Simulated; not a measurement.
# O12Zn2V4, PBE +U: a self-consistent calculation at fixed positions

Program: an electronic-structure code (development build), plane waves with its own PAW datasets. The cell matches entry 1534159 of the Crystallography Open Database, at 1.026 times its volume per atom.

## Input

Lengths are in Å, energies in eV and positions fractional. Keys for the starting density, mixing and convergence are left out.

```yaml
crystal:
  lattice:
    - [7.0961093, 1.77813226, -6.1669419]
    - [4.66066317, -1.77813226, 0.0]
    - [2.22521704, 1.77813226, 6.1669419]
  atoms:
    - { symbol: O, position: [0.3555, 0.945, 0.6395] }
    - { symbol: O, position: [0.8555, 0.945, 0.1395] }
    - { symbol: O, position: [0.1695, 0.005, 0.8855] }
    - { symbol: O, position: [0.6695, 0.005, 0.3855] }
    - { symbol: O, position: [0.0675, 0.681, 0.6355] }
    - { symbol: O, position: [0.5675, 0.681, 0.1355] }
    - { symbol: O, position: [0.4435, 0.297, 0.8755] }
    - { symbol: O, position: [0.9435, 0.297, 0.3755] }
    - { symbol: O, position: [0.297, 0.601, 0.406] }
    - { symbol: O, position: [0.797, 0.601, 0.906] }
    - { symbol: O, position: [0.254, 0.297, 0.145] }
    - { symbol: O, position: [0.754, 0.297, 0.645] }
    - { symbol: Zn, position: [0.0, 0.0, 0.0] }
    - { symbol: Zn, position: [0.5, 0.0, 0.5] }
    - { symbol: V, position: [0.2395, 0.792, 0.5865] }
    - { symbol: V, position: [0.7395, 0.792, 0.0865] }
    - { symbol: V, position: [0.2775, 0.174, 0.9305] }
    - { symbol: V, position: [0.7775, 0.174, 0.4305] }
kpoints:
  mp_grid: { grid: [3, 6, 4], shift: [0.0, 0.0, 0.5] }
magnetization:
  spin_polarized: true
scf:
  occupations: { method: fermi_dirac }
hamiltonian:
  pseudopotentials: { kind: paw }
  xc: pbe
  hubbard:
    projectors: all-electron-ortho-atomic
    sites:
      - { species: V, l: d, u_eff: 2.48 }
      - { species: O, l: p, u_eff: 5.68 }
basis:
  ecutwfc: 420
```

## Result

- Free energy: -25064.0723 eV per cell, -1392.4485 eV per atom (its zero depends on the PAW datasets)
- Energy extrapolated to zero smearing: -25064.0723 eV per cell
- Valence electrons: 148
- k-points at the start of the run: 36
- Spin: collinear, with every site's spin moment under 0.01 μB

Electrons near each atom are the smooth valence density's integral over a sphere (radii in Å: O 0.95, Zn 1.40, V 1.40). The spheres may overlap, only waves up to 11 Å⁻¹ are summed, and the values aren't ionic charges.

| Atom | Electrons |
|---|---|
| O 1 | 5.75 |
| O 2 | 5.75 |
| O 3 | 5.75 |
| O 4 | 5.75 |
| O 5 | 5.83 |
| O 6 | 5.83 |
| O 7 | 5.83 |
| O 8 | 5.83 |
| O 9 | 5.72 |
| O 10 | 5.72 |
| O 11 | 5.72 |
| O 12 | 5.72 |
| Zn 13 | 11.33 |
| Zn 14 | 11.33 |
| V 15 | 13.89 |
| V 16 | 13.89 |
| V 17 | 13.89 |
| V 18 | 13.89 |

Long-wave Fourier components of the smooth valence density, as the integral over the cell of the density times exp(-iG·r), in electrons:

| h k l | d, Å | Re | Im |
|---|---|---|---|
| 1 0 -1 | 6.167 | -12.1 | 0.00 |
| 2 1 0 | 4.384 | 18.1 | 0.00 |
| 1 1 1 | 4.335 | -12.7 | 0.00 |
| 0 1 0 | 3.290 | 30.7 | 0.28 |
| 1 0 1 | 3.290 | 30.7 | -0.28 |
| 3 1 -1 | 3.109 | 49.3 | 0.00 |
| 1 1 -1 | 3.087 | -25.4 | -9.24 |
| 2 0 0 | 3.087 | -25.4 | 9.24 |
| 2 0 -2 | 3.083 | 4.48 | 0.00 |
| 0 1 2 | 3.057 | 53.2 | 0.00 |
| 0 0 2 | 2.748 | 32.5 | -2.11 |
| 1 -1 -1 | 2.748 | 32.5 | -2.11 |
| 2 1 -2 | 2.425 | -4.86 | -5.17 |
| 3 0 -1 | 2.425 | -4.86 | 5.17 |

This state isn't known to be the ground state.
